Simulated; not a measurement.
# Au4Pr2, PBE +U: a self-consistent calculation at fixed positions

Program: an electronic-structure code (development build), plane waves with its own PAW datasets. The cell is a known structure type with other elements put in, at an estimated volume. It was generated, and needn't be a real material.

## Input

Lengths are in Å, energies in eV and positions fractional. Keys for the starting density, mixing and convergence are left out.

```yaml
crystal:
  lattice:
    - [0.0, 3.88437461, 3.88437461]
    - [3.88437461, 0.0, 3.88437461]
    - [3.88437461, 3.88437461, 0.0]
  atoms:
    - { symbol: Au, position: [0.625, 0.625, 0.625] }
    - { symbol: Au, position: [0.125, 0.625, 0.625] }
    - { symbol: Au, position: [0.625, 0.625, 0.125] }
    - { symbol: Au, position: [0.625, 0.125, 0.625] }
    - { symbol: Pr, position: [0.0, 0.0, 0.0], spin: 2.0 }
    - { symbol: Pr, position: [0.25, 0.25, 0.25], spin: 2.0 }
kpoints:
  mp_grid: { grid: [4, 4, 4], shift: [0.0, 0.0, 0.0] }
magnetization:
  spin_polarized: true
scf:
  occupations: { method: fermi_dirac }
hamiltonian:
  pseudopotentials: { kind: paw }
  xc: pbe
  hubbard:
    projectors: all-electron-ortho-atomic
    sites: [{ species: Pr, l: f, u_eff: 5.12 }]
basis:
  ecutwfc: 420
```

## Result

- Free energy: -66467.3425 eV per cell, -11077.8904 eV per atom (its zero depends on the PAW datasets)
- Energy extrapolated to zero smearing: -66467.2519 eV per cell
- Valence electrons: 102
- k-points at the start of the run: 36 (the crystal's symmetry wasn't imposed)
- Spin: collinear
- Total spin moment of the cell: about 4.5 μB

Electrons near each atom are the smooth valence density's integral over a sphere (radii in Å: Au 1.40, Pr 1.40). The spheres may overlap, only waves up to 11 Å⁻¹ are summed, and the values aren't ionic charges. The spin moments are the program's own, from other spheres that don't overlap.

| Atom | Electrons | Spin moment, μB |
|---|---|---|
| Au 1 | 18.08 | 0.02 |
| Au 2 | 18.08 | 0.02 |
| Au 3 | 18.08 | 0.02 |
| Au 4 | 18.08 | 0.02 |
| Pr 5 | 10.49 | 2.08 |
| Pr 6 | 10.49 | 2.08 |

Long-wave Fourier components of the smooth valence density, as its integral over the cell times exp(-iG·r), in electrons:

| h k l | d, Å | Re | Im |
|---|---|---|---|
| 0 0 1 | 4.485 | -12.9 | 12.9 |
| 0 1 0 | 4.485 | -12.9 | 12.9 |
| 1 0 0 | 4.485 | -12.9 | 12.9 |
| 1 1 1 | 4.485 | -12.9 | -12.9 |
| 0 1 -1 | 2.747 | 9.62 | 0.00 |
| 1 0 -1 | 2.747 | 9.62 | 0.00 |
| 1 1 2 | 2.747 | 9.63 | 0.00 |
| 1 2 1 | 2.747 | 9.62 | 0.00 |
| 1 -1 0 | 2.747 | 9.61 | 0.00 |
| 2 1 1 | 2.747 | 9.62 | 0.00 |
| 0 1 2 | 2.342 | 16.2 | 16.3 |
| 0 2 1 | 2.342 | 16.2 | 16.2 |
| 1 0 2 | 2.342 | 16.2 | 16.3 |
| 1 1 -1 | 2.342 | 16.2 | -16.2 |

This state isn't known to be the ground state. An open f shell has many self-consistent states, and a run often ends in a higher one.
